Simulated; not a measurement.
# Si4As8, r2SCAN: a self-consistent calculation at fixed positions

Program: an electronic-structure code (development build), plane waves with its own PAW datasets. The cell is strained, with displaced atoms. It was generated, and needn't be a real material.

## Input

Lengths are in Å, energies in eV and positions fractional. Keys for the starting density, mixing and convergence are left out.

```yaml
crystal:
  lattice:
    - [6.099073, 0.007118, 0.017935]
    - [0.007118, 6.097716, -0.007407]
    - [0.017935, -0.007407, 6.041818]
  atoms:
    - { symbol: Si, position: [0.004259, 0.990096, 0.998062] }
    - { symbol: Si, position: [0.499356, 0.010958, 0.497202] }
    - { symbol: Si, position: [0.489775, 0.498982, 0.015157] }
    - { symbol: Si, position: [0.977312, 0.502855, 0.4901] }
    - { symbol: As, position: [0.389372, 0.380482, 0.382437] }
    - { symbol: As, position: [0.108604, 0.61285, 0.884983] }
    - { symbol: As, position: [0.888829, 0.123034, 0.628448] }
    - { symbol: As, position: [0.61141, 0.891618, 0.123808] }
    - { symbol: As, position: [0.603032, 0.632075, 0.60931] }
    - { symbol: As, position: [0.879546, 0.389512, 0.112999] }
    - { symbol: As, position: [0.112752, 0.869867, 0.387761] }
    - { symbol: As, position: [0.37883, 0.123717, 0.88704] }
kpoints:
  mp_grid: { grid: [3, 3, 3], shift: [0.0, 0.0, 0.0] }
magnetization:
  spin_polarized: false
scf:
  occupations: { method: methfessel_paxton, width: 0.0467 }
  lower_state_search: "off"
hamiltonian:
  pseudopotentials: { kind: paw }
  xc: r2scan
basis:
  ecutwfc: 500
```

## Result

- Free energy: -41472.0580 eV per cell, -3456.0048 eV per atom (its zero depends on the PAW datasets)
- Energy extrapolated to zero smearing: -41472.0578 eV per cell
- Valence electrons: 136
- k-points at the start of the run: 14
- Spin: not polarised

Electrons near each atom are the smooth valence density's integral over a sphere (radii in Å: Si 1.40, As 1.40). The spheres may overlap, only waves up to 11 Å⁻¹ are summed, and the values aren't ionic charges.

| Atom | Electrons |
|---|---|
| Si 1 | 3.38 |
| Si 2 | 3.42 |
| Si 3 | 3.38 |
| Si 4 | 3.38 |
| As 5 | 14.23 |
| As 6 | 14.22 |
| As 7 | 14.16 |
| As 8 | 14.17 |
| As 9 | 14.17 |
| As 10 | 14.22 |
| As 11 | 14.15 |
| As 12 | 14.19 |

Long-wave Fourier components of the smooth valence density, as the integral over the cell of the density times exp(-iG·r), in electrons:

| h k l | d, Å | Re | Im |
|---|---|---|---|
| 1 0 0 | 6.099 | -0.37 | -0.32 |
| 0 1 0 | 6.098 | -0.60 | 0.37 |
| 0 0 1 | 6.042 | 0.18 | -0.55 |
| 1 1 0 | 4.317 | -1.06 | 0.79 |
| 1 -1 0 | 4.307 | -1.10 | -0.36 |
| 1 0 1 | 4.305 | 2.26 | 2.28 |
| 0 1 -1 | 4.297 | -1.35 | -3.40 |
| 0 1 1 | 4.287 | 1.08 | -1.43 |
| 1 0 -1 | 4.280 | 0.62 | -2.23 |
| 1 -1 1 | 3.517 | -32.2 | -0.36 |
| 1 1 1 | 3.517 | -29.0 | 1.08 |
| 1 1 -1 | 3.509 | -31.8 | -0.26 |
| 1 -1 -1 | 3.497 | -27.8 | -2.42 |
| 2 0 0 | 3.050 | 17.1 | 0.90 |

This state isn't known to be the ground state.
